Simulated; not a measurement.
# BiRb2NaO6, a composed functional: a self-consistent calculation at fixed positions

Program: an electronic-structure code (development build), plane waves with its own PAW datasets. The cell is a known structure type with other elements put in, at an estimated volume, with no exact symmetry. It was generated, and needn't be a real material.

## Input

Lengths are in Å, energies in eV and positions fractional. Keys for the starting density, mixing and convergence are left out.

```yaml
crystal:
  lattice:
    - [0.11094991, 4.30070286, 4.32598813]
    - [4.50670424, -0.00764694, 4.44458498]
    - [4.43296642, 4.34556289, 0.06608988]
  atoms:
    - { symbol: Bi, position: [0.99338, 0.988431, 0.005508] }
    - { symbol: Rb, position: [0.236988, 0.253767, 0.232504] }
    - { symbol: Rb, position: [0.73022, 0.761609, 0.757965] }
    - { symbol: Na, position: [0.503164, 0.485161, 0.505253] }
    - { symbol: O, position: [0.754554, 0.253586, 0.240434] }
    - { symbol: O, position: [0.24089, 0.771316, 0.21425] }
    - { symbol: O, position: [0.263696, 0.757649, 0.768675] }
    - { symbol: O, position: [0.776514, 0.245624, 0.772148] }
    - { symbol: O, position: [0.228651, 0.273216, 0.740292] }
    - { symbol: O, position: [0.732126, 0.774449, 0.254769] }
kpoints:
  mp_grid: { grid: [4, 4, 4], shift: [0.5, 0.0, 0.0] }
magnetization:
  spin_polarized: false
scf:
  occupations: { method: fermi_dirac }
  lower_state_search: "off"
hamiltonian:
  pseudopotentials: { kind: paw }
  xc: { exchange: rpw86, correlation: vwn5 }
basis:
  ecutwfc: 420
```

## Result

- Free energy: -24259.8399 eV per cell, -2425.9840 eV per atom (its zero depends on the PAW datasets)
- Energy extrapolated to zero smearing: -24259.5899 eV per cell
- Valence electrons: 78
- k-points at the start of the run: 32
- Spin: not polarised

Electrons near each atom are the smooth valence density's integral over a sphere (radii in Å: Bi 1.40, Rb 1.40, Na 1.40, O 0.95). The spheres may overlap, only waves up to 11 Å⁻¹ are summed, and the values aren't ionic charges.

| Atom | Electrons |
|---|---|
| Bi 1 | 13.28 |
| Rb 2 | 7.48 |
| Rb 3 | 7.49 |
| Na 4 | 8.59 |
| O 5 | 5.45 |
| O 6 | 5.55 |
| O 7 | 5.51 |
| O 8 | 5.57 |
| O 9 | 5.43 |
| O 10 | 5.52 |

Long-wave Fourier components of the smooth valence density, as its integral over the cell times exp(-iG·r), in electrons:

| h k l | d, Å | Re | Im |
|---|---|---|---|
| 0 1 0 | 5.115 | 4.84 | 0.06 |
| 1 1 1 | 5.102 | 6.76 | 0.19 |
| 0 0 1 | 5.003 | 6.87 | -0.06 |
| 1 0 0 | 4.934 | 4.06 | 0.57 |
| 0 1 1 | 4.411 | 16.6 | 0.21 |
| 1 1 0 | 4.349 | 16.4 | -0.77 |
| 1 0 1 | 4.327 | 16.9 | -1.21 |
| 1 2 1 | 3.164 | 14.7 | 4.29 |
| 1 1 2 | 3.103 | 15.2 | 2.96 |
| 0 1 -1 | 3.086 | 14.6 | 3.32 |
| 1 -1 0 | 3.075 | 13.9 | 2.96 |
| 2 1 1 | 3.049 | 14.2 | 1.11 |
| 1 0 -1 | 3.034 | 14.0 | -0.29 |
| 1 2 2 | 2.687 | 3.46 | 0.28 |

This state isn't known to be the ground state.
